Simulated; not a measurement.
# SeAlF5, PBE with spin-orbit coupling: a self-consistent calculation at fixed positions

Program: an electronic-structure code (development build), plane waves with its own PAW datasets. The cell is a known structure type with other elements put in, at an estimated volume. It was generated, and needn't be a real material.

## Input

Lengths are in Å, energies in eV and positions fractional. Keys for the starting density, mixing and convergence are left out.

```yaml
crystal:
  lattice:
    - [0.0, 0.0, 3.807424]
    - [3.975512, -3.319482, 1.903712]
    - [3.975512, 3.319482, -1.903712]
  atoms:
    - { symbol: Se, position: [0.0, 0.0, 0.0] }
    - { symbol: Al, position: [0.0, 0.5, 0.5] }
    - { symbol: F, position: [0.0, 0.742, 0.742] }
    - { symbol: F, position: [0.0, 0.258, 0.258] }
    - { symbol: F, position: [0.5, 0.5, 0.5] }
    - { symbol: F, position: [0.709, 0.791, 0.209] }
    - { symbol: F, position: [0.291, 0.209, 0.791] }
kpoints:
  mp_grid: { grid: [5, 4, 4], shift: [0.5, 0.5, 0.5] }
magnetization:
  noncollinear: true
  spin_orbit: true
scf:
  occupations: { method: fermi_dirac, width: 0.0389 }
hamiltonian:
  pseudopotentials: { kind: paw_fr }
  xc: pbe
basis:
  ecutwfc: 420
```

## Result

- Free energy: -10049.8232 eV per cell, -1435.6890 eV per atom (its zero depends on the PAW datasets)
- Energy extrapolated to zero smearing: -10049.8196 eV per cell
- Valence electrons: 54
- k-points at the start of the run: 26
- Spin: spinor wavefunctions, with every site's spin moment under 0.01 μB

Electrons near each atom are the smooth valence density's integral over a sphere (radii in Å: Se 1.40, Al 1.40, F 0.96). The spheres may overlap, only waves up to 11 Å⁻¹ are summed, and the values aren't ionic charges.

| Atom | Electrons |
|---|---|
| Se 1 | 14.58 |
| Al 2 | 3.10 |
| F 3 | 6.71 |
| F 4 | 6.71 |
| F 5 | 6.76 |
| F 6 | 6.67 |
| F 7 | 6.67 |

Long-wave Fourier components of the smooth valence density, as its integral over the cell times exp(-iG·r), in electrons:

| h k l | d, Å | Re | Im |
|---|---|---|---|
| 0 0 1 | 5.096 | 8.21 | 0.00 |
| 0 1 0 | 5.096 | 8.21 | 0.00 |
| 0 1 1 | 3.975 | 19.4 | 0.00 |
| 1 0 -1 | 3.434 | 4.62 | 0.00 |
| 1 1 0 | 3.434 | 4.62 | 0.00 |
| 0 1 -1 | 3.320 | 18.8 | 0.00 |
| 1 1 -1 | 3.303 | 14.5 | 0.00 |
| 1 0 0 | 3.303 | 14.5 | 0.00 |
| 0 0 2 | 2.548 | -3.85 | 0.00 |
| 0 2 0 | 2.548 | -3.85 | 0.00 |
| 1 0 -2 | 2.541 | -7.51 | 0.00 |
| 1 1 1 | 2.541 | -7.51 | 0.00 |
| 1 2 0 | 2.541 | -7.51 | 0.00 |
| 1 -1 -1 | 2.541 | -7.51 | 0.00 |

A later search on this cell and these settings reached a state 7.8 meV per atom lower, so the state above isn't the ground state.
